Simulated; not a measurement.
# N4C3, r2SCAN: a self-consistent calculation at fixed positions

Program: an electronic-structure code (development build), plane waves with its own PAW datasets. The cell is a known structure type with other elements put in, then strained and with its atoms displaced. It was generated, and needn't be a real material.

## Input

Lengths are in Å, energies in eV and positions fractional. Keys for the starting density, mixing and convergence are left out.

```yaml
crystal:
  lattice:
    - [3.867255, 0.030811, 0.056065]
    - [0.030811, 3.703803, 0.052912]
    - [0.056065, 0.052912, 3.615399]
  atoms:
    - { symbol: "N", position: [0.507519, 0.468777, 0.519931] }
    - { symbol: "N", position: [0.50305, 0.002866, 0.980836] }
    - { symbol: "N", position: [0.978758, 0.521797, 0.036688] }
    - { symbol: "N", position: [0.935381, 0.992019, 0.499339] }
    - { symbol: C, position: [0.47929, 0.504836, 0.966497] }
    - { symbol: C, position: [0.008121, 0.51034, 0.490212] }
    - { symbol: C, position: [0.518554, 0.984395, 0.516173] }
kpoints:
  mp_grid: { grid: [5, 5, 5], shift: [0.0, 0.0, 0.5] }
magnetization:
  spin_polarized: false
scf:
  occupations: { method: fermi_dirac, width: 0.0541 }
  lower_state_search: "off"
hamiltonian:
  pseudopotentials: { kind: paw }
  xc: r2scan
basis:
  ecutwfc: 500
```

## Result

- Free energy: -2272.9393 eV per cell, -324.7056 eV per atom (its zero depends on the PAW datasets)
- Energy extrapolated to zero smearing: -2272.9261 eV per cell
- Valence electrons: 32
- k-points at the start of the run: 63
- Spin: not polarised

Electrons near each atom are the smooth valence density's integral over a sphere (radii in Å: N 1.02, C 1.06). The spheres may overlap, only waves up to 11 Å⁻¹ are summed, and the values aren't ionic charges.

| Atom | Electrons |
|---|---|
| N 1 | 4.88 |
| N 2 | 4.67 |
| N 3 | 4.63 |
| N 4 | 4.67 |
| C 5 | 3.56 |
| C 6 | 3.52 |
| C 7 | 3.72 |

Long-wave Fourier components of the smooth valence density, as its integral over the cell times exp(-iG·r), in electrons:

| h k l | d, Å | Re | Im |
|---|---|---|---|
| 1 0 0 | 3.866 | -2.89 | 2.07 |
| 0 1 0 | 3.702 | -2.38 | 0.40 |
| 0 0 1 | 3.613 | -2.57 | 0.64 |
| 1 1 0 | 2.695 | -2.11 | 2.24 |
| 1 0 1 | 2.679 | -1.46 | -3.15 |
| 1 -1 0 | 2.653 | -1.89 | 0.18 |
| 0 1 1 | 2.623 | -1.52 | 1.05 |
| 1 0 -1 | 2.601 | -1.58 | 0.80 |
| 0 1 -1 | 2.550 | -1.76 | -0.03 |
| 1 1 1 | 2.204 | -5.06 | -0.53 |
| 1 -1 -1 | 2.139 | -4.73 | -1.50 |
| 1 -1 1 | 2.138 | -4.95 | -0.18 |
| 1 1 -1 | 2.119 | -4.70 | -1.86 |
| 2 0 0 | 1.933 | 9.66 | 1.50 |

This state isn't known to be the ground state.
